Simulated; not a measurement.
# Ga4Cl8H4, r2SCAN: a self-consistent calculation at fixed positions

Program: an electronic-structure code (development build), plane waves with its own PAW datasets. The cell is a slab in vacuum. It was generated, and needn't be a real material.

## Input

Lengths are in Å, energies in eV and positions fractional. Keys for the starting density, mixing and convergence are left out.

```yaml
crystal:
  lattice:
    - [10.060834, 0.0, 0.0]
    - [-0.448635, -6.769375, 0.0]
    - [0.0, 0.0, 13.928733]
  atoms:
    - { symbol: Ga, position: [0.420992, 0.348235, 0.352676] }
    - { symbol: Ga, position: [0.081908, 0.521164, 0.188966] }
    - { symbol: Ga, position: [0.580892, 0.941445, 0.298838] }
    - { symbol: Ga, position: [0.922516, 0.175069, 0.068205] }
    - { symbol: Cl, position: [0.425015, 0.537811, 0.223455] }
    - { symbol: Cl, position: [0.084112, 0.408572, 0.333843] }
    - { symbol: Cl, position: [0.585218, 0.183285, 0.037236] }
    - { symbol: Cl, position: [0.915433, 0.878134, 0.321329] }
    - { symbol: Cl, position: [0.646381, 0.249043, 0.352931] }
    - { symbol: Cl, position: [0.864734, 0.460148, 0.159668] }
    - { symbol: Cl, position: [0.360393, 0.039142, 0.302348] }
    - { symbol: Cl, position: [0.139751, 0.246897, 0.102587] }
    - { symbol: H, position: [0.366111, 0.82426, 0.052403] }
    - { symbol: H, position: [0.129974, 0.699927, 0.166746] }
    - { symbol: H, position: [0.639472, 0.891066, 0.202573] }
    - { symbol: H, position: [0.872424, 0.006372, 0.098781] }
kpoints:
  mp_grid: { grid: [2, 3, 1], shift: [0.5, 0.0, 0.0] }
magnetization:
  spin_polarized: false
scf:
  occupations: { method: fermi_dirac }
  lower_state_search: "off"
hamiltonian:
  pseudopotentials: { kind: paw }
  xc: r2scan
basis:
  ecutwfc: 500
```

## Result

- Free energy: -23894.7711 eV per cell, -1493.4232 eV per atom (its zero depends on the PAW datasets)
- Energy extrapolated to zero smearing: -23894.6600 eV per cell
- Valence electrons: 112
- k-points at the start of the run: 3
- Spin: not polarised

Electrons near each atom are the smooth valence density's integral over a sphere (radii in Å: Ga 1.40, Cl 1.28, H 0.66). The spheres may overlap, only waves up to 11 Å⁻¹ are summed, and the values aren't ionic charges.

| Atom | Electrons |
|---|---|
| Ga 1 | 12.00 |
| Ga 2 | 12.63 |
| Ga 3 | 11.94 |
| Ga 4 | 12.16 |
| Cl 5 | 6.20 |
| Cl 6 | 6.24 |
| Cl 7 | 6.04 |
| Cl 8 | 6.08 |
| Cl 9 | 6.23 |
| Cl 10 | 6.23 |
| Cl 11 | 6.24 |
| Cl 12 | 6.25 |
| H 13 | 0.42 |
| H 14 | 0.82 |
| H 15 | 0.64 |
| H 16 | 0.81 |

Long-wave Fourier components of the smooth valence density, as its integral over the cell times exp(-iG·r), in electrons:

| h k l | d, Å | Re | Im |
|---|---|---|---|
| 0 0 1 | 13.929 | 11.5 | -83.7 |
| 1 0 0 | 10.039 | 0.22 | 0.36 |
| 1 0 1 | 8.144 | 16.9 | 6.45 |
| 1 0 -1 | 8.144 | 23.5 | 2.55 |
| 0 0 2 | 6.964 | -28.6 | 1.92 |
| 0 1 0 | 6.769 | -4.40 | -30.4 |
| 0 1 1 | 6.088 | -15.0 | -2.44 |
| 0 1 -1 | 6.088 | 14.3 | -17.0 |
| 1 -1 0 | 5.793 | -13.5 | 16.2 |
| 1 0 2 | 5.722 | 8.82 | -22.3 |
| 1 0 -2 | 5.722 | 6.96 | 38.1 |
| 1 1 0 | 5.448 | -13.7 | 18.0 |
| 1 -1 1 | 5.349 | 2.38 | 23.2 |
| 1 -1 -1 | 5.349 | -20.8 | 2.77 |

This state isn't known to be the ground state.
